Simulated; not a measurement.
# O12Sr4Mn2W2, PBE +U: a self-consistent calculation at fixed positions

Program: an electronic-structure code (development build), plane waves with its own PAW datasets. The cell is a known structure type with other elements put in, at an estimated volume. It was generated, and needn't be a real material.

## Input

Lengths are in Å, energies in eV and positions fractional. Keys for the starting density, mixing and convergence are left out.

```yaml
crystal:
  lattice:
    - [0.0, 5.45069364, 0.0]
    - [10.90138728, 0.0, 0.0]
    - [2.72534682, 2.72534682, -4.22499455]
  atoms:
    - { symbol: O, position: [0.2261, 0.11305, 0.5478] }
    - { symbol: O, position: [0.2261, 0.61305, 0.5478] }
    - { symbol: O, position: [0.7739, 0.38695, 0.4522] }
    - { symbol: O, position: [0.7739, 0.88695, 0.4522] }
    - { symbol: Sr, position: [0.75, 0.125, 0.5] }
    - { symbol: Sr, position: [0.75, 0.625, 0.5] }
    - { symbol: Sr, position: [0.25, 0.375, 0.5] }
    - { symbol: Sr, position: [0.25, 0.875, 0.5] }
    - { symbol: O, position: [0.2872, 0.1035, 0.0] }
    - { symbol: O, position: [0.2872, 0.6035, 0.0] }
    - { symbol: O, position: [0.207, 0.3564, 0.0] }
    - { symbol: O, position: [0.207, 0.8564, 0.0] }
    - { symbol: O, position: [0.7128, 0.3965, 0.0] }
    - { symbol: O, position: [0.7128, 0.8965, 0.0] }
    - { symbol: O, position: [0.793, 0.1436, 0.0] }
    - { symbol: O, position: [0.793, 0.6436, 0.0] }
    - { symbol: Mn, position: [0.5, 0.25, 0.0], spin: 4.5 }
    - { symbol: Mn, position: [0.5, 0.75, 0.0], spin: 4.5 }
    - { symbol: W, position: [0.0, 0.0, 0.0], spin: 1.0 }
    - { symbol: W, position: [0.0, 0.5, 0.0], spin: 1.0 }
kpoints:
  mp_grid: { grid: [4, 2, 4], shift: [0.0, 0.0, 0.0] }
magnetization:
  spin_polarized: true
scf:
  occupations: { method: gaussian, width: 0.0198 }
hamiltonian:
  pseudopotentials: { kind: paw }
  xc: pbe
  hubbard:
    projectors: all-electron-ortho-atomic
    sites: [{ species: Mn, l: d, u: 2.57, j: 0.81 }]
basis:
  ecutwfc: 420
```

## Result

- Free energy: -49571.0697 eV per cell, -2478.5535 eV per atom (its zero depends on the PAW datasets)
- Energy extrapolated to zero smearing: -49571.0692 eV per cell
- Valence electrons: 170
- k-points at the start of the run: 20
- Spin: collinear
- Total spin moment of the cell: about 9.5 μB

Electrons near each atom are the smooth valence density's integral over a sphere (radii in Å: O 0.95, Sr 1.40, Mn 1.40, W 1.40). The spheres may overlap, only waves up to 11 Å⁻¹ are summed, and the values aren't ionic charges. The spin moments are the program's own, from other spheres that don't overlap.

| Atom | Electrons | Spin moment, μB |
|---|---|---|
| O 1 | 5.75 | 0.05 |
| O 2 | 5.75 | 0.05 |
| O 3 | 5.75 | 0.05 |
| O 4 | 5.75 | 0.05 |
| Sr 5 | 8.05 | 0.00 |
| Sr 6 | 8.05 | 0.00 |
| Sr 7 | 8.05 | 0.00 |
| Sr 8 | 8.05 | 0.00 |
| O 9 | 5.78 | 0.03 |
| O 10 | 5.78 | 0.03 |
| O 11 | 5.78 | 0.03 |
| O 12 | 5.78 | 0.03 |
| O 13 | 5.78 | 0.03 |
| O 14 | 5.78 | 0.03 |
| O 15 | 5.78 | 0.03 |
| O 16 | 5.78 | 0.03 |
| Mn 17 | 14.80 | 3.76 |
| Mn 18 | 14.80 | 3.76 |
| W 19 | 13.57 | 0.03 |
| W 20 | 13.57 | 0.03 |

Long-wave Fourier components of the smooth valence density, as the integral over the cell of the density times exp(-iG·r), in electrons:

| h k l | d, Å | Re | Im |
|---|---|---|---|
| 0 2 0 | 4.580 | -0.77 | 0.00 |
| 0 2 1 | 4.580 | -0.77 | 0.00 |
| 1 0 0 | 4.580 | -0.77 | 0.00 |
| 1 0 1 | 4.580 | -0.77 | 0.00 |
| 0 0 1 | 4.225 | 39.9 | 0.00 |
| 1 2 1 | 3.854 | 35.3 | 0.00 |
| 1 -2 0 | 3.854 | 35.3 | 0.00 |
| 1 2 0 | 2.847 | 31.9 | 0.00 |
| 1 2 2 | 2.847 | 31.9 | 0.00 |
| 1 -2 1 | 2.847 | 31.9 | 0.00 |
| 1 -2 -1 | 2.847 | 31.9 | 0.00 |
| 0 4 1 | 2.725 | 36.0 | 0.00 |
| 2 0 1 | 2.725 | 36.0 | 0.00 |
| 0 2 2 | 2.502 | -13.3 | 0.00 |

This state isn't known to be the ground state.
